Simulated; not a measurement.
# OsSr3NCo, PBE: a self-consistent calculation at fixed positions

Program: an electronic-structure code (development build), plane waves with its own PAW datasets. The cell is a crystal's, with a point defect. It was generated, and needn't be a real material.

## Input

Lengths are in Å, energies in eV and positions fractional. Keys for the starting density, mixing and convergence are left out.

```yaml
crystal:
  lattice:
    - [5.267188, 0.16097, 0.120046]
    - [0.16097, 5.227593, -0.056993]
    - [0.120046, -0.056993, 5.126261]
  atoms:
    - { symbol: Os, position: [0.538313, 0.451436, 0.537761], spin: 2.0 }
    - { symbol: Sr, position: [0.489379, 0.039031, 0.974662] }
    - { symbol: Sr, position: [0.99317, 0.467305, 0.98439] }
    - { symbol: Sr, position: [0.032248, 0.98649, 0.528004] }
    - { symbol: "N", position: [0.952815, 0.980544, 0.039226] }
    - { symbol: Co, position: [0.985163, 0.493576, 0.46101], spin: 3.0 }
kpoints:
  mp_grid: { grid: [4, 4, 4], shift: [0.5, 0.0, 0.5] }
magnetization:
  spin_polarized: true
scf:
  occupations: { method: fermi_dirac }
hamiltonian:
  pseudopotentials: { kind: paw }
  xc: pbe
total_charge: 2
basis:
  ecutwfc: 420
```

## Result

- Free energy: -27542.3851 eV per cell, -4590.3975 eV per atom (its zero depends on the PAW datasets)
- Energy extrapolated to zero smearing: -27542.2897 eV per cell
- Valence electrons: 66
- k-points at the start of the run: 32
- Spin: collinear
- Total spin moment of the cell: about 4.8 μB

Electrons near each atom are the smooth valence density's integral over a sphere (radii in Å: Os 1.40, Sr 1.40, N 1.02, Co 1.39). The spheres may overlap, only waves up to 11 Å⁻¹ are summed, and the values aren't ionic charges. The spin moments are the program's own, from other spheres that don't overlap.

| Atom | Electrons | Spin moment, μB |
|---|---|---|
| Os 1 | 14.30 | 1.68 |
| Sr 2 | 7.98 | 0.01 |
| Sr 3 | 8.17 | 0.01 |
| Sr 4 | 8.13 | 0.01 |
| N 5 | 4.52 | 0.78 |
| Co 6 | 16.55 | 1.59 |

Long-wave Fourier components of the smooth valence density, as its integral over the cell times exp(-iG·r), in electrons:

| h k l | d, Å | Re | Im |
|---|---|---|---|
| 1 0 0 | 5.255 | 14.2 | 4.33 |
| 0 1 0 | 5.219 | -15.9 | -6.69 |
| 0 0 1 | 5.121 | -15.7 | 1.41 |
| 1 1 0 | 3.824 | -4.70 | -0.62 |
| 1 0 1 | 3.757 | -4.62 | -7.81 |
| 0 1 -1 | 3.700 | 20.6 | -0.02 |
| 0 1 1 | 3.612 | 22.4 | 2.41 |
| 1 -1 0 | 3.593 | -6.17 | -7.98 |
| 1 0 -1 | 3.584 | -5.10 | 4.36 |
| 1 1 1 | 3.089 | -7.71 | 6.81 |
| 1 1 -1 | 3.040 | -7.16 | -1.35 |
| 1 -1 1 | 3.011 | -3.81 | 10.1 |
| 1 -1 -1 | 2.876 | -6.17 | 2.64 |
| 2 0 0 | 2.628 | 32.2 | -0.45 |

This state isn't known to be the ground state.
